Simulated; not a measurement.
# Ni2SmP2, PBE: a self-consistent calculation at fixed positions

Program: an electronic-structure code (development build), plane waves with its own PAW datasets. The cell is a slab in vacuum. It was generated, and needn't be a real material.

## Input

Lengths are in Å, energies in eV and positions fractional. Keys for the starting density, mixing and convergence are left out.

```yaml
crystal:
  lattice:
    - [3.975278, 0.0, 0.0]
    - [-0.064875, -3.983728, 0.0]
    - [0.0, 0.0, 15.273723]
  atoms:
    - { symbol: Ni, position: [0.344667, 0.824071, 0.038166] }
    - { symbol: Ni, position: [0.813952, 0.294532, 0.037881] }
    - { symbol: Sm, position: [0.37888, 0.314411, 0.180523] }
    - { symbol: P, position: [0.837403, 0.828401, 0.283161] }
    - { symbol: P, position: [0.760272, 0.827151, 0.121794] }
kpoints:
  mp_grid: { grid: [5, 5, 1], shift: [0.5, 0.0, 0.0] }
magnetization:
  spin_polarized: false
scf:
  occupations: { method: fermi_dirac }
  lower_state_search: "off"
hamiltonian:
  pseudopotentials: { kind: paw }
  xc: pbe
basis:
  ecutwfc: 420
```

## Result

- Free energy: -21430.9792 eV per cell, -4286.1958 eV per atom (its zero depends on the PAW datasets)
- Energy extrapolated to zero smearing: -21430.5722 eV per cell
- Valence electrons: 62
- k-points at the start of the run: 13
- Spin: not polarised

Electrons near each atom are the smooth valence density's integral over a sphere (radii in Å: Ni 1.38, Sm 1.40, P 1.39). The spheres may overlap, only waves up to 11 Å⁻¹ are summed, and the values aren't ionic charges.

| Atom | Electrons |
|---|---|
| Ni 1 | 17.56 |
| Ni 2 | 17.45 |
| Sm 3 | 13.78 |
| P 4 | 4.14 |
| P 5 | 5.03 |

Long-wave Fourier components of the smooth valence density, as the integral over the cell of the density times exp(-iG·r), in electrons:

| h k l | d, Å | Re | Im |
|---|---|---|---|
| 0 0 1 | 15.274 | 43.5 | -30.5 |
| 0 0 2 | 7.637 | 17.5 | -29.2 |
| 0 0 3 | 5.091 | 12.0 | -17.9 |
| 0 1 0 | 3.984 | 0.97 | -6.14 |
| 1 0 0 | 3.975 | -8.94 | -0.91 |
| 0 1 1 | 3.855 | -3.72 | -2.89 |
| 0 1 -1 | 3.855 | 6.52 | -4.99 |
| 1 0 1 | 3.847 | -8.19 | 5.88 |
| 1 0 -1 | 3.847 | -3.77 | -6.43 |
| 0 0 4 | 3.818 | 14.5 | -16.4 |
| 0 1 2 | 3.532 | -2.44 | 4.24 |
| 0 1 -2 | 3.532 | 9.94 | 1.93 |
| 1 0 2 | 3.526 | -1.85 | 10.9 |
| 1 0 -2 | 3.526 | 4.37 | -3.29 |

This state isn't known to be the ground state. Spin polarisation was switched off, and a magnetic state may lie much lower.
